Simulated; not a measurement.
# PdI2Tl2Br4, PBE: a self-consistent calculation at fixed positions

Program: an electronic-structure code (development build), plane waves with its own PAW datasets. The cell is a known structure type with other elements put in, at an estimated volume. It was generated, and needn't be a real material.

## Input

Lengths are in Å, energies in eV and positions fractional. Keys for the starting density, mixing and convergence are left out.

```yaml
crystal:
  lattice:
    - [-4.090257, 4.090257, 4.377263]
    - [4.090257, -4.090257, 4.377263]
    - [4.090257, 4.090257, -4.377263]
  atoms:
    - { symbol: Pd, position: [0.0, 0.0, 0.0] }
    - { symbol: I, position: [0.34815, 0.34815, 0.0] }
    - { symbol: I, position: [0.65185, 0.65185, 0.0] }
    - { symbol: Tl, position: [0.75, 0.25, 0.5] }
    - { symbol: Tl, position: [0.25, 0.75, 0.5] }
    - { symbol: Br, position: [0.20356, 0.20356, 0.40712] }
    - { symbol: Br, position: [0.20356, 0.79644, 0.0] }
    - { symbol: Br, position: [0.79644, 0.79644, 0.59288] }
    - { symbol: Br, position: [0.79644, 0.20356, 0.0] }
kpoints:
  mp_grid: { grid: [3, 3, 3], shift: [0.0, 0.0, 0.0] }
magnetization:
  spin_polarized: false
scf:
  occupations: { method: cold, width: 0.077 }
  lower_state_search: "off"
hamiltonian:
  pseudopotentials: { kind: paw }
  xc: pbe
basis:
  ecutwfc: 420
```

## Result

- Free energy: -56023.6294 eV per cell, -6224.8477 eV per atom (its zero depends on the PAW datasets)
- Energy extrapolated to zero smearing: -56023.6294 eV per cell
- Valence electrons: 106
- k-points at the start of the run: 6
- Spin: not polarised

Electrons near each atom are the smooth valence density's integral over a sphere (radii in Å: Pd 1.40, I 1.40, Tl 1.40, Br 1.40). The spheres may overlap, only waves up to 11 Å⁻¹ are summed, and the values aren't ionic charges.

| Atom | Electrons |
|---|---|
| Pd 1 | 17.61 |
| I 2 | 15.07 |
| I 3 | 15.07 |
| Tl 4 | 11.07 |
| Tl 5 | 11.07 |
| Br 6 | 6.14 |
| Br 7 | 6.14 |
| Br 8 | 6.14 |
| Br 9 | 6.14 |

Long-wave Fourier components of the smooth valence density, as its integral over the cell times exp(-iG·r), in electrons:

| h k l | d, Å | Re | Im |
|---|---|---|---|
| 0 1 0 | 5.977 | 5.47 | 0.00 |
| 0 1 -1 | 5.977 | 5.47 | 0.00 |
| 1 0 0 | 5.977 | 5.47 | 0.00 |
| 1 0 -1 | 5.977 | 5.47 | 0.00 |
| 0 0 1 | 5.785 | 25.4 | 0.00 |
| 1 -1 0 | 5.785 | 25.4 | 0.00 |
| 1 1 -1 | 4.377 | 5.61 | 0.00 |
| 1 -1 1 | 4.090 | 42.0 | 0.00 |
| 1 -1 -1 | 4.090 | 42.0 | 0.00 |
| 0 2 -1 | 3.490 | 22.3 | 0.00 |
| 1 1 0 | 3.490 | 22.3 | 0.00 |
| 1 1 -2 | 3.490 | 22.3 | 0.00 |
| 2 0 -1 | 3.490 | 22.3 | 0.00 |
| 2 -1 -1 | 3.376 | -3.58 | 0.00 |

This state isn't known to be the ground state.
